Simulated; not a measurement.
# Ba4W2O12Ni2, PBE: a self-consistent calculation at fixed positions

Program: an electronic-structure code (development build), plane waves with its own PAW datasets. The cell is a known structure type with other elements put in, at an estimated volume. It was generated, and needn't be a real material.

## Input

Lengths are in Å, energies in eV and positions fractional. Keys for the starting density, mixing and convergence are left out.

```yaml
crystal:
  lattice:
    - [0.0, 8.1946236, 8.1946236]
    - [4.0973118, 0.0, 4.0973118]
    - [4.0973118, 4.0973118, 0.0]
  atoms:
    - { symbol: Ba, position: [0.125, 0.25, 0.25], spin: 0.0 }
    - { symbol: Ba, position: [0.625, 0.25, 0.25], spin: 0.0 }
    - { symbol: Ba, position: [0.375, 0.75, 0.75], spin: 0.0 }
    - { symbol: Ba, position: [0.875, 0.75, 0.75], spin: 0.0 }
    - { symbol: W, position: [0.0, 0.0, 0.0], spin: 1.0 }
    - { symbol: W, position: [0.5, 0.0, 0.0], spin: -1.0 }
    - { symbol: O, position: [0.3841, 0.2318, 0.2318], spin: 0.0 }
    - { symbol: O, position: [0.8841, 0.2318, 0.2318], spin: 0.0 }
    - { symbol: O, position: [0.1159, 0.7682, 0.2318], spin: 0.0 }
    - { symbol: O, position: [0.6159, 0.7682, 0.2318], spin: 0.0 }
    - { symbol: O, position: [0.1159, 0.7682, 0.7682], spin: 0.0 }
    - { symbol: O, position: [0.6159, 0.7682, 0.7682], spin: 0.0 }
    - { symbol: O, position: [0.3841, 0.2318, 0.7682], spin: 0.0 }
    - { symbol: O, position: [0.8841, 0.2318, 0.7682], spin: 0.0 }
    - { symbol: O, position: [0.1159, 0.2318, 0.7682], spin: 0.0 }
    - { symbol: O, position: [0.6159, 0.2318, 0.7682], spin: 0.0 }
    - { symbol: O, position: [0.3841, 0.7682, 0.2318], spin: 0.0 }
    - { symbol: O, position: [0.8841, 0.7682, 0.2318], spin: 0.0 }
    - { symbol: Ni, position: [0.25, 0.5, 0.5], spin: 2.0 }
    - { symbol: Ni, position: [0.75, 0.5, 0.5], spin: -2.0 }
kpoints:
  mp_grid: { grid: [2, 4, 4], shift: [0.5, 0.0, 0.0] }
magnetization:
  spin_polarized: true
scf:
  occupations: { method: fermi_dirac, width: 0.0216 }
hamiltonian:
  pseudopotentials: { kind: paw }
  xc: pbe
basis:
  ecutwfc: 420
```

## Result

- Free energy: -63072.2382 eV per cell, -3153.6119 eV per atom (its zero depends on the PAW datasets)
- Energy extrapolated to zero smearing: -63072.2382 eV per cell
- Valence electrons: 176
- k-points at the start of the run: 5
- Spin: collinear
- Total spin moment of the cell: about 0.0 μB

Electrons near each atom are the smooth valence density's integral over a sphere (radii in Å: Ba 1.40, W 1.40, O 0.95, Ni 1.38). The spheres may overlap, only waves up to 11 Å⁻¹ are summed, and the values aren't ionic charges. The spin moments are the program's own, from other spheres that don't overlap.

| Atom | Electrons | Spin moment, μB |
|---|---|---|
| Ba 1 | 7.38 | 0.00 |
| Ba 2 | 7.38 | 0.00 |
| Ba 3 | 7.38 | 0.00 |
| Ba 4 | 7.38 | 0.00 |
| W 5 | 13.75 | 0.00 |
| W 6 | 13.75 | 0.00 |
| O 7 | 5.73 | 0.04 |
| O 8 | 5.73 | -0.04 |
| O 9 | 5.73 | 0.04 |
| O 10 | 5.73 | -0.04 |
| O 11 | 5.73 | 0.04 |
| O 12 | 5.73 | -0.04 |
| O 13 | 5.73 | 0.04 |
| O 14 | 5.73 | -0.04 |
| O 15 | 5.73 | 0.04 |
| O 16 | 5.73 | -0.04 |
| O 17 | 5.73 | 0.04 |
| O 18 | 5.73 | -0.04 |
| Ni 19 | 17.15 | 1.57 |
| Ni 20 | 17.15 | -1.57 |

Long-wave Fourier components of the smooth valence density, as its integral over the cell times exp(-iG·r), in electrons:

| h k l | d, Å | Re | Im |
|---|---|---|---|
| 0 0 1 | 4.731 | -3.48 | 0.00 |
| 0 1 0 | 4.731 | -3.48 | 0.00 |
| 2 0 0 | 4.731 | -3.48 | 0.00 |
| 2 1 1 | 4.731 | -3.48 | 0.00 |
| 0 1 1 | 4.097 | 48.8 | 0.00 |
| 2 0 1 | 4.097 | 48.8 | 0.00 |
| 2 1 0 | 4.097 | 48.8 | 0.00 |
| 0 1 -1 | 2.897 | 36.2 | 0.00 |
| 2 0 -1 | 2.897 | 36.2 | 0.00 |
| 2 1 2 | 2.897 | 36.2 | 0.00 |
| 2 -1 0 | 2.897 | 36.2 | 0.00 |
| 2 2 1 | 2.897 | 36.2 | 0.00 |
| 4 1 1 | 2.897 | 36.2 | 0.00 |
| 0 1 2 | 2.471 | -14.9 | 0.00 |

This state isn't known to be the ground state.
